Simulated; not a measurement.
# OCHI, r2SCAN: a self-consistent calculation at fixed positions

Program: an electronic-structure code (development build), plane waves with its own PAW datasets. The system is an isolated atom, molecule or cluster in a periodic box.

## Input

Lengths are in Å, energies in eV and positions fractional. Keys for the starting density, mixing and convergence are left out.

```yaml
crystal:
  lattice:
    - [9.499155, 0.0, 0.0]
    - [0.0, 8.91889, 0.0]
    - [0.0, 0.0, 9.54568]
  atoms:
    - { symbol: O, position: [0.452072864, 0.594054928, 0.620710156] }
    - { symbol: C, position: [0.456715911, 0.486818761, 0.536896249] }
    - { symbol: H, position: [0.381147531, 0.405945072, 0.54078461] }
    - { symbol: I, position: [0.618852469, 0.471434139, 0.379289844] }
kpoints:
  mp_grid: { grid: [1, 1, 1], shift: [0.0, 0.0, 0.0] }
magnetization:
  spin_polarized: false
scf:
  occupations: { method: fermi_dirac }
  lower_state_search: "off"
hamiltonian:
  pseudopotentials: { kind: paw }
  xc: r2scan
basis:
  ecutwfc: 500
```

## Result

- Free energy: -8362.1825 eV per cell, -2090.5456 eV per atom (its zero depends on the PAW datasets)
- Energy extrapolated to zero smearing: -8362.1825 eV per cell
- Valence electrons: 28
- k-points at the start of the run: 1
- Spin: not polarised

Electrons near each atom are the smooth valence density's integral over a sphere (radii in Å: O 0.95, C 1.06, H 0.66, I 1.40). The spheres may overlap, only waves up to 11 Å⁻¹ are summed, and the values aren't ionic charges.

| Atom | Electrons |
|---|---|
| O 1 | 5.85 |
| C 2 | 4.73 |
| H 3 | 0.96 |
| I 4 | 15.11 |

Long-wave Fourier components of the smooth valence density, as its integral over the cell times exp(-iG·r), in electrons:

| h k l | d, Å | Re | Im |
|---|---|---|---|
| 0 0 1 | 9.546 | -20.3 | -5.83 |
| 1 0 0 | 9.499 | -21.6 | 7.55 |
| 0 1 0 | 8.919 | -24.8 | -0.25 |
| 1 0 1 | 6.733 | 24.4 | -1.87 |
| 1 0 -1 | 6.733 | 7.27 | -7.79 |
| 0 1 1 | 6.517 | 14.2 | 6.18 |
| 0 1 -1 | 6.517 | 22.0 | -5.55 |
| 1 1 0 | 6.502 | 21.5 | -7.68 |
| 1 -1 0 | 6.502 | 16.7 | -6.69 |
| 1 1 1 | 5.374 | -20.1 | 1.05 |
| 1 1 -1 | 5.374 | -11.1 | 8.69 |
| 1 -1 1 | 5.374 | -23.4 | 1.82 |
| 1 -1 -1 | 5.374 | -1.53 | 6.99 |
| 0 0 2 | 4.773 | 4.39 | 6.41 |

This state isn't known to be the ground state.
